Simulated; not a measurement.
# N5Sc4B2, r2SCAN: a self-consistent calculation at fixed positions

Program: an electronic-structure code (development build), plane waves with its own PAW datasets. The cell is a known structure type with other elements put in, then strained and with its atoms displaced. It was generated, and needn't be a real material.

## Input

Lengths are in Å, energies in eV and positions fractional. Keys for the starting density, mixing and convergence are left out.

```yaml
crystal:
  lattice:
    - [0.002603, 3.275543, 0.00781]
    - [5.64008, -1.633262, 0.014086]
    - [-0.391455, 1.622251, -6.361982]
  atoms:
    - { symbol: "N", position: [0.314587, 0.203019, 0.586688] }
    - { symbol: "N", position: [0.742333, 0.796729, 0.391676] }
    - { symbol: Sc, position: [0.688665, 0.26604, 0.865387] }
    - { symbol: Sc, position: [0.314869, 0.738596, 0.126372] }
    - { symbol: "N", position: [0.96961, 0.988934, 0.000292] }
    - { symbol: Sc, position: [0.080038, 0.80154, 0.651451] }
    - { symbol: Sc, position: [0.923245, 0.201957, 0.358251] }
    - { symbol: B, position: [0.393869, 0.433788, 0.597951] }
    - { symbol: B, position: [0.575181, 0.570698, 0.401815] }
    - { symbol: "N", position: [0.618555, 0.432066, 0.204179] }
    - { symbol: "N", position: [0.372421, 0.57759, 0.813332] }
kpoints:
  mp_grid: { grid: [6, 3, 3], shift: [0.5, 0.5, 0.5] }
magnetization:
  spin_polarized: false
scf:
  occupations: { method: fermi_dirac, width: 0.0859 }
  lower_state_search: "off"
hamiltonian:
  pseudopotentials: { kind: paw }
  xc: r2scan
total_charge: -1
basis:
  ecutwfc: 500
```

## Result

- Free energy: -10802.4795 eV per cell, -982.0436 eV per atom (its zero depends on the PAW datasets)
- Energy extrapolated to zero smearing: -10802.4523 eV per cell
- Valence electrons: 76
- k-points at the start of the run: 27
- Spin: not polarised

Electrons near each atom are the smooth valence density's integral over a sphere (radii in Å: N 1.02, Sc 1.40, B 1.15). The spheres may overlap, only waves up to 11 Å⁻¹ are summed, and the values aren't ionic charges.

| Atom | Electrons |
|---|---|
| N 1 | 5.39 |
| N 2 | 5.38 |
| Sc 3 | 9.66 |
| Sc 4 | 9.81 |
| N 5 | 4.81 |
| Sc 6 | 9.81 |
| Sc 7 | 9.89 |
| B 8 | 4.85 |
| B 9 | 5.15 |
| N 10 | 5.16 |
| N 11 | 5.09 |

Long-wave Fourier components of the smooth valence density, as its integral over the cell times exp(-iG·r), in electrons:

| h k l | d, Å | Re | Im |
|---|---|---|---|
| 0 0 1 | 6.364 | -2.38 | -0.03 |
| 0 1 0 | 5.630 | -1.27 | 0.61 |
| 0 1 -1 | 4.359 | -2.71 | 1.45 |
| 0 1 1 | 4.087 | 0.34 | 1.67 |
| 0 0 2 | 3.182 | -2.60 | 1.11 |
| 1 0 0 | 3.071 | 0.80 | 0.57 |
| 1 -1 1 | 3.062 | 0.50 | -0.02 |
| 1 -1 0 | 3.043 | 1.32 | -0.26 |
| 1 0 1 | 3.038 | 0.68 | 0.19 |
| 0 1 -2 | 2.850 | -7.38 | 0.04 |
| 0 2 0 | 2.815 | -18.0 | 0.72 |
| 0 1 2 | 2.696 | 20.0 | -1.07 |
| 0 2 -1 | 2.638 | 6.10 | 0.72 |
| 1 0 -1 | 2.555 | -9.36 | 0.37 |

This state isn't known to be the ground state.
